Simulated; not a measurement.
# CrRb2F6, a composed functional: a self-consistent calculation at fixed positions

Program: an electronic-structure code (development build), plane waves with its own PAW datasets. The cell is a slab in vacuum. It was generated, and needn't be a real material.

## Input

Lengths are in Å, energies in eV and positions fractional. Keys for the starting density, mixing and convergence are left out.

```yaml
crystal:
  lattice:
    - [6.186756, 0.0, 0.0]
    - [-0.055415, -6.162805, 0.0]
    - [0.0, 0.0, 15.512445]
  atoms:
    - { symbol: Cr, position: [0.093275, 0.874522, 0.056461] }
    - { symbol: Rb, position: [0.631802, 0.900352, 0.198928] }
    - { symbol: Rb, position: [0.059536, 0.409541, 0.197617] }
    - { symbol: F, position: [0.097377, 0.896723, 0.187796] }
    - { symbol: F, position: [0.285618, 0.10083, 0.066633] }
    - { symbol: F, position: [0.561942, 0.404927, 0.249453] }
    - { symbol: F, position: [0.884862, 0.737711, 0.072097] }
    - { symbol: F, position: [0.284507, 0.67936, 0.050026] }
    - { symbol: F, position: [0.912163, 0.086853, 0.056611] }
kpoints:
  mp_grid: { grid: [3, 3, 1], shift: [0.0, 0.0, 0.0] }
magnetization:
  spin_polarized: true
scf:
  occupations: { method: fermi_dirac, width: 0.0777 }
hamiltonian:
  pseudopotentials: { kind: paw }
  xc: { exchange: r2scan, correlation: pbe }
basis:
  ecutwfc: 500
```

## Result

- Free energy: -14801.0138 eV per cell, -1644.5571 eV per atom (its zero depends on the PAW datasets)
- Energy extrapolated to zero smearing: -14800.9968 eV per cell
- Valence electrons: 74
- k-points at the start of the run: 5
- Spin: collinear
- Total spin moment of the cell: about 2.0 μB

Electrons near each atom are the smooth valence density's integral over a sphere (radii in Å: Cr 1.40, Rb 1.40, F 0.96). The spheres may overlap, only waves up to 11 Å⁻¹ are summed, and the values aren't ionic charges. The spin moments are the program's own, from other spheres that don't overlap.

| Atom | Electrons | Spin moment, μB |
|---|---|---|
| Cr 1 | 16.31 | 1.40 |
| Rb 2 | 7.46 | 0.00 |
| Rb 3 | 7.45 | 0.00 |
| F 4 | 6.70 | -0.02 |
| F 5 | 6.75 | 0.01 |
| F 6 | 6.67 | -0.01 |
| F 7 | 6.95 | 0.04 |
| F 8 | 6.80 | 0.03 |
| F 9 | 6.81 | 0.03 |

Long-wave Fourier components of the smooth valence density, as the integral over the cell of the density times exp(-iG·r), in electrons:

| h k l | d, Å | Re | Im |
|---|---|---|---|
| 0 0 1 | 15.512 | 46.8 | -45.1 |
| 0 0 2 | 7.756 | 4.99 | -41.5 |
| 1 0 0 | 6.186 | 18.6 | -10.5 |
| 0 1 0 | 6.163 | 15.6 | 14.1 |
| 1 0 1 | 5.746 | 16.6 | -18.6 |
| 1 0 -1 | 5.746 | 21.3 | -4.89 |
| 0 1 1 | 5.727 | 21.9 | 9.12 |
| 0 1 -1 | 5.727 | 11.8 | 19.1 |
| 0 0 3 | 5.171 | -1.09 | -17.1 |
| 1 0 2 | 4.837 | 5.09 | -27.2 |
| 1 0 -2 | 4.837 | 21.6 | 5.88 |
| 0 1 2 | 4.825 | 24.7 | -4.04 |
| 0 1 -2 | 4.825 | 1.56 | 24.4 |
| 1 -1 0 | 4.386 | 7.77 | -12.8 |

This state isn't known to be the ground state.
